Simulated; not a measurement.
# CoSe4SnBe2, r2SCAN +U: a self-consistent calculation at fixed positions

Program: an electronic-structure code (development build), plane waves with its own PAW datasets. The cell is a known structure type with other elements put in, at an estimated volume. It was generated, and needn't be a real material.

## Input

Lengths are in Å, energies in eV and positions fractional. Keys for the starting density, mixing and convergence are left out.

```yaml
crystal:
  lattice:
    - [0.0, 5.481637, 0.0]
    - [5.481637, 0.0, 0.0]
    - [2.740818, 2.740818, -5.471674]
  atoms:
    - { symbol: Co, position: [0.0, 0.0, 0.0] }
    - { symbol: Se, position: [0.3702, 0.3702, 0.7384] }
    - { symbol: Se, position: [0.6298, 0.1086, 0.2616] }
    - { symbol: Se, position: [0.8914, 0.8914, 0.7384] }
    - { symbol: Se, position: [0.1086, 0.6298, 0.2616] }
    - { symbol: Sn, position: [0.5, 0.5, 0.0] }
    - { symbol: Be, position: [0.75, 0.25, 0.5] }
    - { symbol: Be, position: [0.25, 0.75, 0.5] }
kpoints:
  mp_grid: { grid: [4, 4, 4], shift: [0.0, 0.0, 0.5] }
magnetization:
  spin_polarized: false
scf:
  occupations: { method: fermi_dirac }
  lower_state_search: "off"
hamiltonian:
  pseudopotentials: { kind: paw }
  xc: r2scan
  hubbard: { projectors: atomic, sites: [{ species: Co, l: d, u_eff: 6.75 }] }
basis:
  ecutwfc: 500
```

## Result

- Free energy: -33266.9802 eV per cell, -4158.3725 eV per atom (its zero depends on the PAW datasets)
- Energy extrapolated to zero smearing: -33266.9093 eV per cell
- Valence electrons: 99
- k-points at the start of the run: 11
- Spin: not polarised

Electrons near each atom are the smooth valence density's integral over a sphere (radii in Å: Co 1.39, Se 1.40, Sn 1.40, Be 1.31). The spheres may overlap, only waves up to 11 Å⁻¹ are summed, and the values aren't ionic charges.

| Atom | Electrons |
|---|---|
| Co 1 | 16.94 |
| Se 2 | 15.25 |
| Se 3 | 15.25 |
| Se 4 | 15.25 |
| Se 5 | 15.25 |
| Sn 6 | 12.47 |
| Be 7 | 1.74 |
| Be 8 | 1.74 |

Eigenvalues of the Hubbard occupation matrices (for one spin):

- Co 1 3d: 0.72 0.72 0.91 0.95 0.96

Long-wave Fourier components of the smooth valence density, as its integral over the cell times exp(-iG·r), in electrons:

| h k l | d, Å | Re | Im |
|---|---|---|---|
| 0 0 1 | 5.472 | 20.3 | 0.00 |
| 0 1 0 | 4.901 | 6.70 | 0.00 |
| 0 1 1 | 4.901 | 6.70 | 0.00 |
| 1 0 0 | 4.901 | 6.70 | 0.00 |
| 1 0 1 | 4.901 | 6.70 | 0.00 |
| 1 1 1 | 3.876 | 22.5 | 0.00 |
| 1 -1 0 | 3.876 | 22.5 | 0.00 |
| 1 1 2 | 3.163 | 22.7 | -44.7 |
| 1 -1 1 | 3.163 | 22.7 | 44.7 |
| 1 -1 -1 | 3.163 | 22.7 | -44.7 |
| 1 1 0 | 3.163 | 22.7 | 44.7 |
| 0 1 2 | 3.037 | 2.47 | 0.00 |
| 0 1 -1 | 3.037 | 2.47 | 0.00 |
| 1 0 2 | 3.037 | 2.47 | 0.00 |

A later search on this cell and these settings reached a state 85 meV per atom lower, so the state above isn't the ground state.
